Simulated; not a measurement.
# Mn2Sb2Zn, r2SCAN: a self-consistent calculation at fixed positions

Program: an electronic-structure code (development build), plane waves with its own PAW datasets. The cell is a known structure type with other elements put in, then strained and with its atoms displaced. It was generated, and needn't be a real material.

## Input

Lengths are in Å, energies in eV and positions fractional. Keys for the starting density, mixing and convergence are left out.

```yaml
crystal:
  lattice:
    - [4.320065, 0.019688, -0.007146]
    - [-2.142982, 3.729366, 0.011711]
    - [-0.011457, 0.015065, 7.005692]
  atoms:
    - { symbol: Mn, position: [0.328519, 0.692063, 0.371824] }
    - { symbol: Mn, position: [0.679601, 0.345893, 0.6522] }
    - { symbol: Sb, position: [0.338346, 0.693308, 0.762467] }
    - { symbol: Sb, position: [0.611884, 0.302354, 0.242148] }
    - { symbol: Zn, position: [0.030947, 0.038386, 0.997094] }
kpoints:
  mp_grid: { grid: [5, 5, 3], shift: [0.5, 0.0, 0.5] }
magnetization:
  spin_polarized: false
scf:
  occupations: { method: fermi_dirac }
  lower_state_search: "off"
hamiltonian:
  pseudopotentials: { kind: paw }
  xc: r2scan
basis:
  ecutwfc: 500
```

## Result

- Free energy: -24126.6645 eV per cell, -4825.3329 eV per atom (its zero depends on the PAW datasets)
- Energy extrapolated to zero smearing: -24126.5073 eV per cell
- Valence electrons: 72
- k-points at the start of the run: 38
- Spin: not polarised

Electrons near each atom are the smooth valence density's integral over a sphere (radii in Å: Mn 1.40, Sb 1.40, Zn 1.40). The spheres may overlap, only waves up to 11 Å⁻¹ are summed, and the values aren't ionic charges.

| Atom | Electrons |
|---|---|
| Mn 1 | 14.30 |
| Mn 2 | 14.27 |
| Sb 3 | 13.23 |
| Sb 4 | 13.21 |
| Zn 5 | 10.94 |

Long-wave Fourier components of the smooth valence density, as its integral over the cell times exp(-iG·r), in electrons:

| h k l | d, Å | Re | Im |
|---|---|---|---|
| 0 0 1 | 7.006 | -4.92 | 1.51 |
| 1 0 0 | 3.756 | -14.9 | -3.67 |
| 0 1 0 | 3.739 | -8.67 | -1.03 |
| 1 -1 0 | 3.726 | -14.3 | -2.30 |
| 0 0 2 | 3.503 | -15.0 | 1.55 |
| 1 0 -1 | 3.311 | 15.0 | -3.43 |
| 1 0 1 | 3.309 | 13.5 | 1.28 |
| 0 1 1 | 3.305 | 11.3 | -6.14 |
| 1 -1 -1 | 3.296 | 19.0 | 1.80 |
| 0 1 -1 | 3.293 | 17.5 | -1.39 |
| 1 -1 1 | 3.283 | 13.6 | -1.24 |
| 1 0 -2 | 2.562 | 1.26 | -2.04 |
| 0 1 2 | 2.562 | -3.24 | 2.29 |
| 1 0 2 | 2.561 | 36.5 | -2.95 |

This state isn't known to be the ground state.
